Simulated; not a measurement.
# Cu4CdLu, PBE0: a self-consistent calculation at fixed positions

Program: an electronic-structure code (development build), plane waves with its own PAW datasets. The cell is a known structure type with other elements put in, then strained and with its atoms displaced. It was generated, and needn't be a real material.

## Input

Lengths are in Å, energies in eV and positions fractional. Keys for the starting density, mixing and convergence are left out.

```yaml
crystal:
  lattice:
    - [0.096106, 3.68826, 3.509487]
    - [3.604397, -0.018441, 3.624033]
    - [3.607336, 3.805745, -0.021379]
  atoms:
    - { symbol: Cu, position: [0.425186, 0.358626, 0.316116], spin: 1.0 }
    - { symbol: Cu, position: [0.819064, 0.407353, 0.372603], spin: -1.0 }
    - { symbol: Cu, position: [0.343095, 0.460456, 0.848248], spin: 1.0 }
    - { symbol: Cu, position: [0.347812, 0.882413, 0.407274], spin: -1.0 }
    - { symbol: Cd, position: [0.990224, 0.971267, 0.005131], spin: 0.0 }
    - { symbol: Lu, position: [0.654798, 0.80147, 0.747448], spin: 0.0 }
kpoints:
  mp_grid: { grid: [5, 4, 4], shift: [0, 0, 0] }
magnetization:
  spin_polarized: true
scf:
  occupations: { method: gaussian, width: 0.038 }
hamiltonian:
  pseudopotentials: { kind: paw }
  xc: pbe0
basis:
  ecutwfc: 420
```

## Result

- Free energy: -49484.4944 eV per cell, -8247.4157 eV per atom (its zero depends on the PAW datasets)
- Energy extrapolated to zero smearing: -49484.4944 eV per cell
- Valence electrons: 121
- k-points at the start of the run: 42
- Spin: collinear, with every site's spin moment under 0.01 μB

Electrons near each atom are the smooth valence density's integral over a sphere (radii in Å: Cu 1.40, Cd 1.40, Lu 1.40). The spheres may overlap, only waves up to 11 Å⁻¹ are summed, and the values aren't ionic charges.

| Atom | Electrons |
|---|---|
| Cu 1 | 18.68 |
| Cu 2 | 18.67 |
| Cu 3 | 18.81 |
| Cu 4 | 18.76 |
| Cd 5 | 18.95 |
| Lu 6 | 22.90 |

Long-wave Fourier components of the smooth valence density, as the integral over the cell of the density times exp(-iG·r), in electrons:

| h k l | d, Å | Re | Im |
|---|---|---|---|
| 0 1 0 | 4.238 | -5.70 | 7.17 |
| 0 0 1 | 4.237 | -6.58 | -2.94 |
| 1 1 1 | 4.211 | 1.27 | 10.0 |
| 1 0 0 | 4.063 | -21.5 | -2.20 |
| 1 0 1 | 3.753 | 10.8 | -8.55 |
| 1 1 0 | 3.575 | 9.28 | -2.50 |
| 0 1 1 | 3.556 | -16.8 | 7.43 |
| 0 1 -1 | 2.639 | 29.5 | -2.51 |
| 1 1 2 | 2.618 | 28.0 | -1.35 |
| 1 2 1 | 2.556 | 23.7 | -7.04 |
| 1 -1 0 | 2.546 | 18.8 | 4.48 |
| 2 1 1 | 2.541 | 22.9 | 12.2 |
| 1 0 -1 | 2.488 | 21.1 | 1.03 |
| 1 0 2 | 2.277 | 37.8 | -24.8 |

This state isn't known to be the ground state.
